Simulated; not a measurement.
# Ba2TlIn, PBE: a self-consistent calculation at fixed positions

Program: an electronic-structure code (development build), plane waves with its own PAW datasets. The cell is a known structure type with other elements put in, then strained and with its atoms displaced. It was generated, and needn't be a real material.

## Input

Lengths are in Å, energies in eV and positions fractional. Keys for the starting density, mixing and convergence are left out.

```yaml
crystal:
  lattice:
    - [-0.002101, 4.013016, 4.00062]
    - [4.019662, 0.003397, 3.995122]
    - [4.024957, 4.012813, -0.001898]
  atoms:
    - { symbol: Ba, position: [0.26752, 0.232738, 0.256219] }
    - { symbol: Tl, position: [0.742371, 0.745114, 0.74846] }
    - { symbol: In, position: [0.003058, 0.987974, 0.002316] }
    - { symbol: Ba, position: [0.493581, 0.495234, 0.500594] }
kpoints:
  mp_grid: { grid: [4, 4, 4], shift: [0.0, 0.0, 0.0] }
magnetization:
  spin_polarized: false
scf:
  occupations: { method: tetrahedron }
  lower_state_search: "off"
hamiltonian:
  pseudopotentials: { kind: paw }
  xc: pbe
basis:
  ecutwfc: 420
```

## Result

- Free energy: -28941.5438 eV per cell, -7235.3860 eV per atom (its zero depends on the PAW datasets)
- Valence electrons: 46
- k-points at the start of the run: 36
- Spin: not polarised

Electrons near each atom are the smooth valence density's integral over a sphere (radii in Å: Ba 1.40, Tl 1.40, In 1.40). The spheres may overlap, only waves up to 11 Å⁻¹ are summed, and the values aren't ionic charges.

| Atom | Electrons |
|---|---|
| Ba 1 | 7.45 |
| Tl 2 | 11.33 |
| In 3 | 11.45 |
| Ba 4 | 7.45 |

Long-wave Fourier components of the smooth valence density, as its integral over the cell times exp(-iG·r), in electrons:

| h k l | d, Å | Re | Im |
|---|---|---|---|
| 1 0 0 | 4.635 | 3.02 | 3.39 |
| 0 0 1 | 4.634 | 3.82 | 3.68 |
| 1 1 1 | 4.631 | 5.27 | -3.74 |
| 0 1 0 | 4.626 | 4.47 | 4.42 |
| 0 1 1 | 4.023 | 0.42 | -0.02 |
| 1 0 1 | 4.011 | 0.49 | 0.15 |
| 1 1 0 | 3.999 | 0.42 | 0.20 |
| 1 1 2 | 2.842 | 19.6 | 0.78 |
| 1 -1 0 | 2.840 | 19.6 | -1.19 |
| 1 0 -1 | 2.839 | 19.7 | 0.13 |
| 1 2 1 | 2.834 | 19.5 | 2.09 |
| 2 1 1 | 2.833 | 19.5 | 0.91 |
| 0 1 -1 | 2.831 | 19.5 | 1.32 |
| 0 1 2 | 2.426 | 4.14 | -2.89 |

This state isn't known to be the ground state.
